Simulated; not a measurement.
# TeCd2Cl6, r2SCAN: a self-consistent calculation at fixed positions

Program: an electronic-structure code (development build), plane waves with its own PAW datasets. The cell is a known structure type with other elements put in, at an estimated volume. It was generated, and needn't be a real material.

## Input

Lengths are in Å, energies in eV and positions fractional. Keys for the starting density, mixing and convergence are left out.

```yaml
crystal:
  lattice:
    - [0.0, 4.948601, 4.948601]
    - [4.948601, 0.0, 4.948601]
    - [4.948601, 4.948601, 0.0]
  atoms:
    - { symbol: Te, position: [0.0, 0.0, 0.0] }
    - { symbol: Cd, position: [0.25, 0.25, 0.25] }
    - { symbol: Cd, position: [0.75, 0.75, 0.75] }
    - { symbol: Cl, position: [0.755, 0.245, 0.245] }
    - { symbol: Cl, position: [0.245, 0.755, 0.245] }
    - { symbol: Cl, position: [0.245, 0.755, 0.755] }
    - { symbol: Cl, position: [0.755, 0.245, 0.755] }
    - { symbol: Cl, position: [0.245, 0.245, 0.755] }
    - { symbol: Cl, position: [0.755, 0.755, 0.245] }
kpoints:
  mp_grid: { grid: [3, 3, 3], shift: [0.0, 0.0, 0.0] }
magnetization:
  spin_polarized: false
scf:
  occupations: { method: fermi_dirac, width: 0.0323 }
  lower_state_search: "off"
hamiltonian:
  pseudopotentials: { kind: paw }
  xc: r2scan
basis:
  ecutwfc: 500
```

## Result

- Free energy: -30036.5008 eV per cell, -3337.3890 eV per atom (its zero depends on the PAW datasets)
- Energy extrapolated to zero smearing: -30036.4943 eV per cell
- Valence electrons: 98
- k-points at the start of the run: 4
- Spin: not polarised

Electrons near each atom are the smooth valence density's integral over a sphere (radii in Å: Te 1.40, Cd 1.40, Cl 1.28). The spheres may overlap, only waves up to 11 Å⁻¹ are summed, and the values aren't ionic charges.

| Atom | Electrons |
|---|---|
| Te 1 | 14.12 |
| Cd 2 | 18.38 |
| Cd 3 | 18.38 |
| Cl 4 | 6.23 |
| Cl 5 | 6.23 |
| Cl 6 | 6.23 |
| Cl 7 | 6.23 |
| Cl 8 | 6.23 |
| Cl 9 | 6.23 |

Long-wave Fourier components of the smooth valence density, as its integral over the cell times exp(-iG·r), in electrons:

| h k l | d, Å | Re | Im |
|---|---|---|---|
| 0 0 1 | 5.714 | 14.3 | 0.00 |
| 0 1 0 | 5.714 | 14.3 | 0.00 |
| 1 0 0 | 5.714 | 14.3 | 0.00 |
| 1 1 1 | 5.714 | 14.3 | 0.00 |
| 0 1 1 | 4.949 | -10.3 | 0.00 |
| 1 0 1 | 4.949 | -10.3 | 0.00 |
| 1 1 0 | 4.949 | -10.3 | 0.00 |
| 0 1 -1 | 3.499 | 31.2 | 0.00 |
| 1 0 -1 | 3.499 | 31.2 | 0.00 |
| 1 1 2 | 3.499 | 31.2 | 0.00 |
| 1 2 1 | 3.499 | 31.2 | 0.00 |
| 1 -1 0 | 3.499 | 31.2 | 0.00 |
| 2 1 1 | 3.499 | 31.2 | 0.00 |
| 0 1 2 | 2.984 | 8.94 | 0.00 |

This state isn't known to be the ground state.
